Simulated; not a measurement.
# Sb2Na2Ti2O, a composed functional: a self-consistent calculation at fixed positions

Program: an electronic-structure code (development build), plane waves with its own PAW datasets. The cell is strained, with displaced atoms. It was generated, and needn't be a real material.

## Input

Lengths are in Å, energies in eV and positions fractional. Keys for the starting density, mixing and convergence are left out.

```yaml
crystal:
  lattice:
    - [-0.016558, 4.100681, -0.018377]
    - [4.102871, -0.016558, 0.035818]
    - [1.971748, 2.078699, -8.454026]
  atoms:
    - { symbol: Sb, position: [0.11887, 0.159095, 0.758558] }
    - { symbol: Sb, position: [0.850804, 0.935306, 0.224201] }
    - { symbol: Na, position: [0.380648, 0.266896, 0.386704] }
    - { symbol: Na, position: [0.6853, 0.710524, 0.626251] }
    - { symbol: Ti, position: [0.540896, 0.046442, 0.997932] }
    - { symbol: Ti, position: [0.037614, 0.462395, 0.001389] }
    - { symbol: O, position: [0.460071, 0.521693, 0.016484] }
kpoints:
  mp_grid: { grid: [5, 5, 2], shift: [0.5, 0.0, 0.0] }
magnetization:
  spin_polarized: false
scf:
  occupations: { method: fermi_dirac }
  lower_state_search: "off"
hamiltonian:
  pseudopotentials: { kind: paw }
  xc: { exchange: { b88: 0.33, pbe: 0.67 }, correlation: lyp }
basis:
  ecutwfc: 420
```

## Result

- Free energy: -21527.7677 eV per cell, -3075.3954 eV per atom (its zero depends on the PAW datasets)
- Energy extrapolated to zero smearing: -21527.7127 eV per cell
- Valence electrons: 78
- k-points at the start of the run: 26
- Spin: not polarised

Electrons near each atom are the smooth valence density's integral over a sphere (radii in Å: Sb 1.40, Na 1.40, Ti 1.40, O 0.95). The spheres may overlap, only waves up to 11 Å⁻¹ are summed, and the values aren't ionic charges.

| Atom | Electrons |
|---|---|
| Sb 1 | 13.35 |
| Sb 2 | 13.43 |
| Na 3 | 8.34 |
| Na 4 | 8.30 |
| Ti 5 | 11.23 |
| Ti 6 | 11.58 |
| O 7 | 5.79 |

Long-wave Fourier components of the smooth valence density, as its integral over the cell times exp(-iG·r), in electrons:

| h k l | d, Å | Re | Im |
|---|---|---|---|
| 0 0 1 | 8.462 | 18.6 | 0.11 |
| 0 0 2 | 4.231 | 2.15 | -3.48 |
| 0 1 0 | 4.003 | 8.32 | -9.11 |
| 1 0 1 | 3.993 | 10.7 | 2.42 |
| 1 0 0 | 3.977 | 1.37 | 2.07 |
| 0 1 1 | 3.971 | 2.39 | -7.36 |
| 0 1 -1 | 3.345 | -4.10 | 0.76 |
| 1 0 2 | 3.331 | -3.76 | -5.37 |
| 1 0 -1 | 3.303 | -3.94 | -4.09 |
| 0 1 2 | 3.291 | -2.63 | -0.21 |
| 1 -1 0 | 2.912 | 18.0 | 8.11 |
| 1 1 1 | 2.889 | 21.1 | -1.09 |
| 0 0 3 | 2.821 | 20.9 | -3.11 |
| 1 -1 1 | 2.769 | -16.8 | 9.72 |

This state isn't known to be the ground state.
